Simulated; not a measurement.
# AuY, r2SCAN: a self-consistent calculation at fixed positions

Program: an electronic-structure code (development build), plane waves with its own PAW datasets. The cell is a known structure type with other elements put in, at an estimated volume. It was generated, and needn't be a real material.

## Input

Lengths are in Å, energies in eV and positions fractional. Keys for the starting density, mixing and convergence are left out.

```yaml
crystal:
  lattice:
    - [3.562022, 0.0, 0.0]
    - [0.0, 3.562022, 0.0]
    - [0.0, 0.0, 3.562022]
  atoms:
    - { symbol: Au, position: [0.0, 0.0, 0.0] }
    - { symbol: "Y", position: [0.5, 0.5, 0.5] }
kpoints:
  mp_grid: { grid: [5, 5, 5], shift: [0.5, 0.5, 0.5] }
magnetization:
  spin_polarized: false
scf:
  occupations: { method: cold, width: 0.0299 }
  lower_state_search: "off"
hamiltonian:
  pseudopotentials: { kind: paw }
  xc: r2scan
basis:
  ecutwfc: 500
```

## Result

- Free energy: -17024.9747 eV per cell, -8512.4873 eV per atom (its zero depends on the PAW datasets)
- Energy extrapolated to zero smearing: -17024.9742 eV per cell
- Valence electrons: 30
- k-points at the start of the run: 10
- Spin: not polarised

Electrons near each atom are the smooth valence density's integral over a sphere (radii in Å: Au 1.40, Y 1.40). The spheres may overlap, only waves up to 11 Å⁻¹ are summed, and the values aren't ionic charges.

| Atom | Electrons |
|---|---|
| Au 1 | 17.95 |
| Y 2 | 8.82 |

Long-wave Fourier components of the smooth valence density, as its integral over the cell times exp(-iG·r), in electrons:

| h k l | d, Å | Re | Im |
|---|---|---|---|
| 0 0 1 | 3.562 | 7.23 | 0.00 |
| 0 1 0 | 3.562 | 7.23 | 0.00 |
| 1 0 0 | 3.562 | 7.23 | 0.00 |
| 0 1 1 | 2.519 | 13.9 | 0.00 |
| 0 1 -1 | 2.519 | 13.9 | 0.00 |
| 1 0 1 | 2.519 | 13.9 | 0.00 |
| 1 0 -1 | 2.519 | 13.9 | 0.00 |
| 1 1 0 | 2.519 | 13.9 | 0.00 |
| 1 -1 0 | 2.519 | 13.9 | 0.00 |
| 1 1 1 | 2.057 | 4.20 | 0.00 |
| 1 1 -1 | 2.057 | 4.20 | 0.00 |
| 1 -1 1 | 2.057 | 4.20 | 0.00 |
| 1 -1 -1 | 2.057 | 4.20 | 0.00 |
| 0 0 2 | 1.781 | 7.80 | 0.00 |

This state isn't known to be the ground state.
